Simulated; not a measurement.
# AgK2Br6, r2SCAN: a self-consistent calculation at fixed positions

Program: an electronic-structure code (development build), plane waves with its own PAW datasets. The cell is a known structure type with other elements put in, then strained and with its atoms displaced. It was generated, and needn't be a real material.

## Input

Lengths are in Å, energies in eV and positions fractional. Keys for the starting density, mixing and convergence are left out.

```yaml
crystal:
  lattice:
    - [0.001048, 5.237316, 5.238303]
    - [5.234471, 0.007585, 5.231766]
    - [5.239522, 5.23583, 0.002534]
  atoms:
    - { symbol: Ag, position: [0.001435, 0.00313, 0.9869] }
    - { symbol: K, position: [0.259774, 0.255553, 0.250481] }
    - { symbol: K, position: [0.756515, 0.756143, 0.750553] }
    - { symbol: Br, position: [0.75795, 0.229558, 0.233416] }
    - { symbol: Br, position: [0.245787, 0.758514, 0.245093] }
    - { symbol: Br, position: [0.236415, 0.761165, 0.765185] }
    - { symbol: Br, position: [0.761021, 0.237495, 0.773665] }
    - { symbol: Br, position: [0.245788, 0.233248, 0.763719] }
    - { symbol: Br, position: [0.755207, 0.767532, 0.243796] }
kpoints:
  mp_grid: { grid: [3, 3, 3], shift: [0.0, 0.5, 0.0] }
magnetization:
  spin_polarized: false
scf:
  occupations: { method: fermi_dirac }
  lower_state_search: "off"
hamiltonian:
  pseudopotentials: { kind: paw }
  xc: r2scan
basis:
  ecutwfc: 500
```

## Result

- Free energy: -27454.0151 eV per cell, -3050.4461 eV per atom (its zero depends on the PAW datasets)
- Energy extrapolated to zero smearing: -27453.9583 eV per cell
- Valence electrons: 79
- k-points at the start of the run: 14
- Spin: not polarised

Electrons near each atom are the smooth valence density's integral over a sphere (radii in Å: Ag 1.40, K 1.40, Br 1.40). The spheres may overlap, only waves up to 11 Å⁻¹ are summed, and the values aren't ionic charges.

| Atom | Electrons |
|---|---|
| Ag 1 | 18.31 |
| K 2 | 7.78 |
| K 3 | 7.78 |
| Br 4 | 6.06 |
| Br 5 | 6.02 |
| Br 6 | 6.09 |
| Br 7 | 6.12 |
| Br 8 | 6.06 |
| Br 9 | 6.05 |

Long-wave Fourier components of the smooth valence density, as its integral over the cell times exp(-iG·r), in electrons:

| h k l | d, Å | Re | Im |
|---|---|---|---|
| 1 1 1 | 6.048 | 20.1 | 0.86 |
| 1 0 0 | 6.047 | 18.3 | -0.16 |
| 0 0 1 | 6.045 | 19.6 | 1.27 |
| 0 1 0 | 6.037 | 19.9 | -0.27 |
| 0 1 1 | 5.237 | 12.8 | 0.48 |
| 1 1 0 | 5.234 | 12.7 | 1.23 |
| 1 0 1 | 5.233 | 12.7 | 2.76 |
| 2 1 1 | 3.704 | 17.9 | 0.44 |
| 1 1 2 | 3.704 | 18.2 | 0.97 |
| 1 0 -1 | 3.703 | 18.0 | -1.85 |
| 1 2 1 | 3.700 | 18.2 | -1.82 |
| 1 -1 0 | 3.699 | 18.1 | 0.32 |
| 0 1 -1 | 3.697 | 18.1 | -2.38 |
| 0 1 2 | 3.159 | 11.7 | 1.73 |

This state isn't known to be the ground state.
